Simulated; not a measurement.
# Ni2As4, PBE: a self-consistent calculation at fixed positions

Program: an electronic-structure code (development build), plane waves with its own PAW datasets. The cell matches entry 9012572 of the Crystallography Open Database, at 1.027 times its volume per atom.

## Input

Lengths are in Å, energies in eV and positions fractional. Keys for the starting density, mixing and convergence are left out.

```yaml
crystal:
  lattice:
    - [4.800102, 0.0, 0.0]
    - [0.0, 5.846313, 0.0]
    - [0.0, 0.0, 3.576042]
  atoms:
    - { symbol: Ni, position: [0.0, 0.0, 0.0] }
    - { symbol: Ni, position: [0.5, 0.5, 0.5] }
    - { symbol: As, position: [0.2017, 0.3691, 0.0] }
    - { symbol: As, position: [0.7983, 0.6309, 0.0] }
    - { symbol: As, position: [0.7017, 0.1309, 0.5] }
    - { symbol: As, position: [0.2983, 0.8691, 0.5] }
kpoints:
  mp_grid: { grid: [4, 3, 5], shift: [0.0, 0.5, 0.0] }
magnetization:
  spin_polarized: false
scf:
  occupations: { method: fermi_dirac }
  lower_state_search: "off"
hamiltonian:
  pseudopotentials: { kind: paw }
  xc: pbe
basis:
  ecutwfc: 420
```

## Result

- Free energy: -31105.5883 eV per cell, -5184.2647 eV per atom (its zero depends on the PAW datasets)
- Energy extrapolated to zero smearing: -31105.5561 eV per cell
- Valence electrons: 96
- k-points at the start of the run: 18
- Spin: not polarised

Electrons near each atom are the smooth valence density's integral over a sphere (radii in Å: Ni 1.38, As 1.40). The spheres may overlap, only waves up to 11 Å⁻¹ are summed, and the values aren't ionic charges.

| Atom | Electrons |
|---|---|
| Ni 1 | 18.03 |
| Ni 2 | 18.03 |
| As 3 | 14.12 |
| As 4 | 14.12 |
| As 5 | 14.12 |
| As 6 | 14.12 |

Long-wave Fourier components of the smooth valence density, as its integral over the cell times exp(-iG·r), in electrons:

| h k l | d, Å | Re | Im |
|---|---|---|---|
| 1 1 0 | 3.710 | 20.5 | 0.00 |
| 1 -1 0 | 3.710 | 20.5 | 0.00 |
| 0 1 1 | 3.051 | -0.11 | 0.00 |
| 0 1 -1 | 3.051 | -0.11 | 0.00 |
| 0 2 0 | 2.923 | 24.0 | 0.00 |
| 1 0 1 | 2.868 | 38.2 | 0.00 |
| 1 0 -1 | 2.868 | 38.2 | 0.00 |
| 1 1 1 | 2.575 | -25.1 | 0.00 |
| 1 1 -1 | 2.575 | -25.1 | 0.00 |
| 1 -1 1 | 2.575 | 25.1 | 0.00 |
| 1 -1 -1 | 2.575 | 25.1 | 0.00 |
| 1 2 0 | 2.497 | 33.3 | 0.00 |
| 1 -2 0 | 2.497 | -33.3 | 0.00 |
| 2 0 0 | 2.400 | -3.97 | 0.00 |

This state isn't known to be the ground state.
